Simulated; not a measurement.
# Cd2Te6B2, PBE: a self-consistent calculation at fixed positions

Program: an electronic-structure code (development build), plane waves with its own PAW datasets. The cell is a known structure type with other elements put in, then strained and with its atoms displaced. It was generated, and needn't be a real material.

## Input

Lengths are in Å, energies in eV and positions fractional. Keys for the starting density, mixing and convergence are left out.

```yaml
crystal:
  lattice:
    - [3.209683, 5.638147, 0.077523]
    - [-3.211114, 5.638973, 0.06942]
    - [-3.201988, 1.970472, 6.981961]
  atoms:
    - { symbol: Cd, position: [0.007008, 0.998957, 0.998732] }
    - { symbol: Cd, position: [0.495206, 0.00726, 0.49731] }
    - { symbol: Te, position: [0.965327, 0.779062, 0.757171] }
    - { symbol: Te, position: [0.250614, 0.216094, 0.753882] }
    - { symbol: Te, position: [0.529417, 0.506805, 0.746614] }
    - { symbol: Te, position: [0.033085, 0.208837, 0.249507] }
    - { symbol: Te, position: [0.754883, 0.784655, 0.257938] }
    - { symbol: Te, position: [0.458506, 0.511066, 0.245927] }
    - { symbol: B, position: [0.250784, 0.490323, 0.749386] }
    - { symbol: B, position: [0.752145, 0.491008, 0.254786] }
kpoints:
  mp_grid: { grid: [4, 4, 3], shift: [0.0, 0.5, 0.5] }
magnetization:
  spin_polarized: false
scf:
  occupations: { method: fermi_dirac }
  lower_state_search: "off"
hamiltonian:
  pseudopotentials: { kind: paw }
  xc: pbe
basis:
  ecutwfc: 420
```

## Result

- Free energy: -58691.7591 eV per cell, -5869.1759 eV per atom (its zero depends on the PAW datasets)
- Energy extrapolated to zero smearing: -58691.6735 eV per cell
- Valence electrons: 142
- k-points at the start of the run: 24
- Spin: not polarised

Electrons near each atom are the smooth valence density's integral over a sphere (radii in Å: Cd 1.40, Te 1.40, B 1.15). The spheres may overlap, only waves up to 11 Å⁻¹ are summed, and the values aren't ionic charges.

| Atom | Electrons |
|---|---|
| Cd 1 | 18.77 |
| Cd 2 | 18.75 |
| Te 3 | 14.43 |
| Te 4 | 14.58 |
| Te 5 | 14.44 |
| Te 6 | 14.49 |
| Te 7 | 14.38 |
| Te 8 | 14.48 |
| B 9 | 4.15 |
| B 10 | 3.96 |

Long-wave Fourier components of the smooth valence density, as its integral over the cell times exp(-iG·r), in electrons:

| h k l | d, Å | Re | Im |
|---|---|---|---|
| 0 0 1 | 6.960 | 0.29 | -0.17 |
| 1 0 0 | 5.410 | 0.44 | -2.14 |
| 1 1 0 | 5.407 | 0.28 | -0.33 |
| 0 1 1 | 5.405 | 0.48 | -0.72 |
| 1 1 1 | 5.015 | 15.2 | -1.52 |
| 0 1 0 | 4.899 | 14.8 | 0.72 |
| 1 0 -1 | 4.890 | 15.2 | -0.94 |
| 1 0 1 | 3.841 | 47.8 | -1.37 |
| 0 1 2 | 3.833 | 45.6 | 0.52 |
| 1 1 -1 | 3.781 | 47.1 | 0.57 |
| 0 0 2 | 3.480 | -37.3 | 2.28 |
| 1 1 2 | 3.398 | -1.29 | -3.04 |
| 0 1 -1 | 3.326 | -0.24 | 1.40 |
| 1 0 -2 | 3.319 | 0.53 | -1.85 |

This state isn't known to be the ground state.
